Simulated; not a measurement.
# B3NaBa4N6, PBE: a self-consistent calculation at fixed positions

Program: an electronic-structure code (development build), plane waves with its own PAW datasets. The cell is strained, with displaced atoms. It was generated, and needn't be a real material.

## Input

Lengths are in Å, energies in eV and positions fractional. Keys for the starting density, mixing and convergence are left out.

```yaml
crystal:
  lattice:
    - [-3.964716, 3.877526, 3.9113]
    - [3.908977, -3.919799, 3.897833]
    - [4.024048, 3.979131, -3.953573]
  atoms:
    - { symbol: B, position: [0.007912, 0.501479, 0.486714] }
    - { symbol: B, position: [0.48249, 0.00439, 0.502511] }
    - { symbol: B, position: [0.473474, 0.494108, 0.984878] }
    - { symbol: Na, position: [0.017059, 0.011439, 0.006951] }
    - { symbol: Ba, position: [0.505526, 0.489608, 0.485158] }
    - { symbol: Ba, position: [0.487273, 0.978341, 0.981026] }
    - { symbol: Ba, position: [0.029292, 0.011533, 0.523872] }
    - { symbol: Ba, position: [0.988674, 0.482182, 0.993245] }
    - { symbol: "N", position: [0.001562, 0.348299, 0.311045] }
    - { symbol: "N", position: [0.331932, 0.995236, 0.324509] }
    - { symbol: "N", position: [0.991317, 0.672278, 0.659063] }
    - { symbol: "N", position: [0.676152, 0.994818, 0.645398] }
    - { symbol: "N", position: [0.328166, 0.32066, 0.994653] }
    - { symbol: "N", position: [0.665689, 0.639294, 0.972362] }
kpoints:
  mp_grid: { grid: [3, 3, 3], shift: [0.0, 0.0, 0.0] }
magnetization:
  spin_polarized: false
scf:
  occupations: { method: fermi_dirac }
  lower_state_search: "off"
hamiltonian:
  pseudopotentials: { kind: paw }
  xc: pbe
basis:
  ecutwfc: 420
```

## Result

- Free energy: -28068.7996 eV per cell, -2004.9143 eV per atom (its zero depends on the PAW datasets)
- Energy extrapolated to zero smearing: -28068.7996 eV per cell
- Valence electrons: 88
- k-points at the start of the run: 14
- Spin: not polarised

Electrons near each atom are the smooth valence density's integral over a sphere (radii in Å: B 1.15, Na 1.40, Ba 1.40, N 1.02). The spheres may overlap, only waves up to 11 Å⁻¹ are summed, and the values aren't ionic charges.

| Atom | Electrons |
|---|---|
| B 1 | 4.33 |
| B 2 | 4.56 |
| B 3 | 4.43 |
| Na 4 | 8.36 |
| Ba 5 | 7.42 |
| Ba 6 | 7.39 |
| Ba 7 | 7.42 |
| Ba 8 | 7.43 |
| N 9 | 5.13 |
| N 10 | 5.17 |
| N 11 | 4.98 |
| N 12 | 5.00 |
| N 13 | 5.15 |
| N 14 | 4.97 |

Long-wave Fourier components of the smooth valence density, as the integral over the cell of the density times exp(-iG·r), in electrons:

| h k l | d, Å | Re | Im |
|---|---|---|---|
| 0 0 1 | 5.624 | 5.82 | 1.36 |
| 1 0 -1 | 5.604 | 7.07 | -0.75 |
| 0 1 -1 | 5.568 | 5.50 | -2.65 |
| 1 -1 0 | 5.540 | 5.98 | -2.16 |
| 0 1 0 | 5.526 | 5.10 | -1.49 |
| 1 0 0 | 5.509 | 6.04 | -2.41 |
| 1 -1 -1 | 3.966 | 4.14 | -0.67 |
| 1 -1 1 | 3.928 | 4.72 | 2.47 |
| 1 1 -1 | 3.904 | 4.38 | -3.30 |
| 1 0 -2 | 3.262 | -6.20 | 3.54 |
| 0 1 -2 | 3.244 | -3.93 | 2.90 |
| 1 1 -2 | 3.234 | -6.18 | 0.60 |
| 0 1 1 | 3.219 | -6.96 | -0.62 |
| 2 -1 -1 | 3.218 | -4.74 | -1.19 |

This state isn't known to be the ground state.
